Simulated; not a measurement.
# Gd2O2, a composed functional: a self-consistent calculation at fixed positions

Program: an electronic-structure code (development build), plane waves with its own PAW datasets. The cell is strained, with displaced atoms. It was generated, and needn't be a real material.

## Input

Lengths are in Å, energies in eV and positions fractional. Keys for the starting density, mixing and convergence are left out.

```yaml
crystal:
  lattice:
    - [-2.657172, 5.304033, 2.645313]
    - [2.656954, -0.00228, 2.649655]
    - [2.65546, 2.651553, -0.000785]
  atoms:
    - { symbol: Gd, position: [0.995963, 0.9976, 0.985077], spin: 7.0 }
    - { symbol: Gd, position: [0.50451, 0.492072, 0.008712], spin: -7.0 }
    - { symbol: O, position: [0.140625, 0.377019, 0.246188] }
    - { symbol: O, position: [0.615732, 0.887683, 0.236661] }
kpoints:
  mp_grid: { grid: [3, 6, 6], shift: [0, 0, 0] }
magnetization:
  spin_polarized: true
scf:
  occupations: { method: cold, width: 0.2093 }
hamiltonian:
  pseudopotentials: { kind: paw }
  xc:
    exchange: pbe
    correlation: pbe
    exx: { coeff: 0.197, omega: 0.197 }
basis:
  ecutwfc: 420
```

## Result

- Free energy: -19808.8601 eV per cell, -4952.2150 eV per atom (its zero depends on the PAW datasets)
- Energy extrapolated to zero smearing: -19808.8601 eV per cell
- Valence electrons: 48
- k-points at the start of the run: 56
- Spin: collinear
- Total spin moment of the cell: about 0.0 μB

Electrons near each atom are the smooth valence density's integral over a sphere (radii in Å: Gd 1.40, O 0.95). The spheres may overlap, only waves up to 11 Å⁻¹ are summed, and the values aren't ionic charges. The spin moments are the program's own, from other spheres that don't overlap.

| Atom | Electrons | Spin moment, μB |
|---|---|---|
| Gd 1 | 15.73 | 6.91 |
| Gd 2 | 15.85 | -6.88 |
| O 3 | 5.73 | 0.00 |
| O 4 | 5.75 | 0.00 |

Long-wave Fourier components of the smooth valence density, as its integral over the cell times exp(-iG·r), in electrons:

| h k l | d, Å | Re | Im |
|---|---|---|---|
| 1 0 0 | 6.124 | -0.67 | 0.19 |
| 0 1 1 | 3.202 | -0.11 | 1.22 |
| 1 0 1 | 3.199 | -0.80 | 2.93 |
| 0 1 0 | 3.197 | 0.21 | -0.62 |
| 1 -1 0 | 3.065 | 21.0 | 8.34 |
| 0 0 1 | 3.063 | 21.7 | -8.67 |
| 2 0 0 | 3.062 | 20.9 | -9.06 |
| 1 1 1 | 3.062 | 21.3 | 10.1 |
| 1 -1 -1 | 2.656 | 10.1 | -0.77 |
| 2 0 1 | 2.652 | 10.1 | 0.19 |
| 1 1 0 | 2.649 | 10.1 | 1.14 |
| 2 -1 0 | 2.437 | 1.07 | 0.18 |
| 1 0 -1 | 2.434 | 0.21 | -1.04 |
| 2 1 1 | 2.431 | 0.71 | 1.02 |

This state isn't known to be the ground state.
